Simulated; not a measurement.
# Gd2PtSi4Al6Br, BLYP: a self-consistent calculation at fixed positions

Program: an electronic-structure code (development build), plane waves with its own PAW datasets. The cell is a crystal's, with a point defect. It was generated, and needn't be a real material.

## Input

Lengths are in Å, energies in eV and positions fractional. Keys for the starting density, mixing and convergence are left out.

```yaml
crystal:
  lattice:
    - [4.333825, -0.154753, 0.013764]
    - [-2.300932, 3.860165, -0.056641]
    - [-2.155317, 1.10341, 17.526268]
  atoms:
    - { symbol: Gd, position: [0.385173, 0.580616, 0.294531] }
    - { symbol: Gd, position: [0.563301, 0.478885, 0.685725] }
    - { symbol: Pt, position: [0.998497, 0.008787, 0.995753] }
    - { symbol: Si, position: [0.141588, 0.879073, 0.40245] }
    - { symbol: Si, position: [0.791046, 0.1441, 0.608995] }
    - { symbol: Si, position: [0.691352, 0.189213, 0.202581] }
    - { symbol: Si, position: [0.273673, 0.699777, 0.800935] }
    - { symbol: Al, position: [0.853033, 0.200461, 0.43655] }
    - { symbol: Al, position: [0.124935, 0.858757, 0.550282] }
    - { symbol: Al, position: [0.745148, 0.351814, 0.059832] }
    - { symbol: Al, position: [0.247511, 0.693588, 0.94786] }
    - { symbol: Al, position: [0.106312, 0.920191, 0.13806] }
    - { symbol: Al, position: [0.018618, 0.109138, 0.843679] }
    - { symbol: Br, position: [0.755906, 0.415302, 0.89589] }
kpoints:
  mp_grid: { grid: [5, 5, 1], shift: [0.0, 0.0, 0.5] }
magnetization:
  spin_polarized: false
scf:
  occupations: { method: fermi_dirac }
  lower_state_search: "off"
hamiltonian:
  pseudopotentials: { kind: paw }
  xc: blyp
basis:
  ecutwfc: 420
```

## Result

- Free energy: -39837.4321 eV per cell, -2845.5309 eV per atom (its zero depends on the PAW datasets)
- Energy extrapolated to zero smearing: -39837.0453 eV per cell
- Valence electrons: 95
- k-points at the start of the run: 13
- Spin: not polarised

Electrons near each atom are the smooth valence density's integral over a sphere (radii in Å: Gd 1.40, Pt 1.40, Si 1.40, Al 1.40, Br 1.40). The spheres may overlap, only waves up to 11 Å⁻¹ are summed, and the values aren't ionic charges.

| Atom | Electrons |
|---|---|
| Gd 1 | 15.87 |
| Gd 2 | 15.90 |
| Pt 3 | 17.21 |
| Si 4 | 3.37 |
| Si 5 | 3.36 |
| Si 6 | 3.45 |
| Si 7 | 3.47 |
| Al 8 | 1.99 |
| Al 9 | 1.98 |
| Al 10 | 2.13 |
| Al 11 | 2.96 |
| Al 12 | 2.17 |
| Al 13 | 2.30 |
| Br 14 | 6.65 |

Long-wave Fourier components of the smooth valence density, as its integral over the cell times exp(-iG·r), in electrons:

| h k l | d, Å | Re | Im |
|---|---|---|---|
| 0 0 1 | 17.545 | 11.0 | 3.93 |
| 0 0 2 | 8.773 | -4.72 | 3.71 |
| 0 0 3 | 5.848 | 33.0 | 10.1 |
| 0 0 4 | 4.386 | 11.5 | 5.13 |
| 1 -1 -1 | 3.858 | -9.82 | -7.53 |
| 1 -1 0 | 3.842 | 19.7 | 2.59 |
| 0 1 0 | 3.772 | -9.22 | 1.42 |
| 0 1 1 | 3.723 | 21.7 | -6.58 |
| 1 -1 -2 | 3.698 | 10.0 | -1.34 |
| 1 -1 1 | 3.656 | 20.6 | 2.84 |
| 0 1 -1 | 3.654 | 8.74 | 0.79 |
| 1 0 0 | 3.632 | -3.83 | 0.15 |
| 1 0 -1 | 3.613 | 30.1 | 3.43 |
| 0 1 2 | 3.524 | 23.0 | -4.55 |

This state isn't known to be the ground state.
